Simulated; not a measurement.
# O8Al4Ca2, r2SCAN: a self-consistent calculation at fixed positions

Program: an electronic-structure code (development build), plane waves with its own PAW datasets. The cell is strained, with displaced atoms. It was generated, and needn't be a real material.

## Input

Lengths are in Å, energies in eV and positions fractional. Keys for the starting density, mixing and convergence are left out.

```yaml
crystal:
  lattice:
    - [5.419139, -0.025131, -0.018211]
    - [-0.01702, 3.671984, 0.019204]
    - [-1.378278, 0.041594, 6.76388]
  atoms:
    - { symbol: O, position: [0.63738, 0.276936, 0.085321] }
    - { symbol: O, position: [0.365481, 0.750319, 0.922838] }
    - { symbol: O, position: [0.108265, 0.230117, 0.068049] }
    - { symbol: O, position: [0.863714, 0.763019, 0.934777] }
    - { symbol: Al, position: [0.326412, 0.225434, 0.87651] }
    - { symbol: Al, position: [0.644458, 0.735695, 0.115768] }
    - { symbol: Ca, position: [0.722332, 0.240681, 0.430484] }
    - { symbol: Ca, position: [0.260468, 0.756536, 0.568826] }
    - { symbol: O, position: [0.543294, 0.261903, 0.703739] }
    - { symbol: O, position: [0.457774, 0.77611, 0.30602] }
    - { symbol: O, position: [0.08398, 0.24694, 0.688849] }
    - { symbol: O, position: [0.951464, 0.760745, 0.304097] }
    - { symbol: Al, position: [0.834749, 0.236832, 0.869885] }
    - { symbol: Al, position: [0.136342, 0.738247, 0.143976] }
kpoints:
  mp_grid: { grid: [4, 5, 3], shift: [0.0, 0.5, 0.0] }
magnetization:
  spin_polarized: false
scf:
  occupations: { method: gaussian, width: 0.1441 }
  lower_state_search: "off"
hamiltonian:
  pseudopotentials: { kind: paw }
  xc: r2scan
basis:
  ecutwfc: 500
```

## Result

- Free energy: -10376.9998 eV per cell, -741.2143 eV per atom (its zero depends on the PAW datasets)
- Energy extrapolated to zero smearing: -10376.9998 eV per cell
- Valence electrons: 80
- k-points at the start of the run: 31
- Spin: not polarised

Electrons near each atom are the smooth valence density's integral over a sphere (radii in Å: O 0.95, Al 1.40, Ca 1.40). The spheres may overlap, only waves up to 11 Å⁻¹ are summed, and the values aren't ionic charges.

| Atom | Electrons |
|---|---|
| O 1 | 6.01 |
| O 2 | 6.01 |
| O 3 | 6.00 |
| O 4 | 6.02 |
| Al 5 | 4.97 |
| Al 6 | 4.94 |
| Ca 7 | 8.70 |
| Ca 8 | 8.80 |
| O 9 | 5.92 |
| O 10 | 5.89 |
| O 11 | 5.94 |
| O 12 | 5.96 |
| Al 13 | 4.38 |
| Al 14 | 4.68 |

Long-wave Fourier components of the smooth valence density, as its integral over the cell times exp(-iG·r), in electrons:

| h k l | d, Å | Re | Im |
|---|---|---|---|
| 0 0 1 | 6.759 | 3.10 | -0.40 |
| 1 0 0 | 5.306 | -1.70 | -0.44 |
| 1 0 -1 | 4.658 | -6.20 | 2.03 |
| 1 0 1 | 3.815 | 9.89 | 0.73 |
| 0 1 0 | 3.672 | 1.83 | 0.06 |
| 0 0 2 | 3.380 | 4.25 | -0.17 |
| 0 1 1 | 3.241 | 5.62 | -0.69 |
| 0 1 -1 | 3.212 | -6.75 | 0.98 |
| 1 0 -2 | 3.155 | 9.86 | 2.03 |
| 1 -1 0 | 3.029 | -9.46 | -1.32 |
| 1 1 0 | 3.010 | 11.6 | -0.51 |
| 1 -1 -1 | 2.902 | 11.1 | -1.26 |
| 1 1 -1 | 2.865 | -8.14 | -0.84 |
| 2 0 -1 | 2.660 | 2.89 | 3.69 |

This state isn't known to be the ground state.
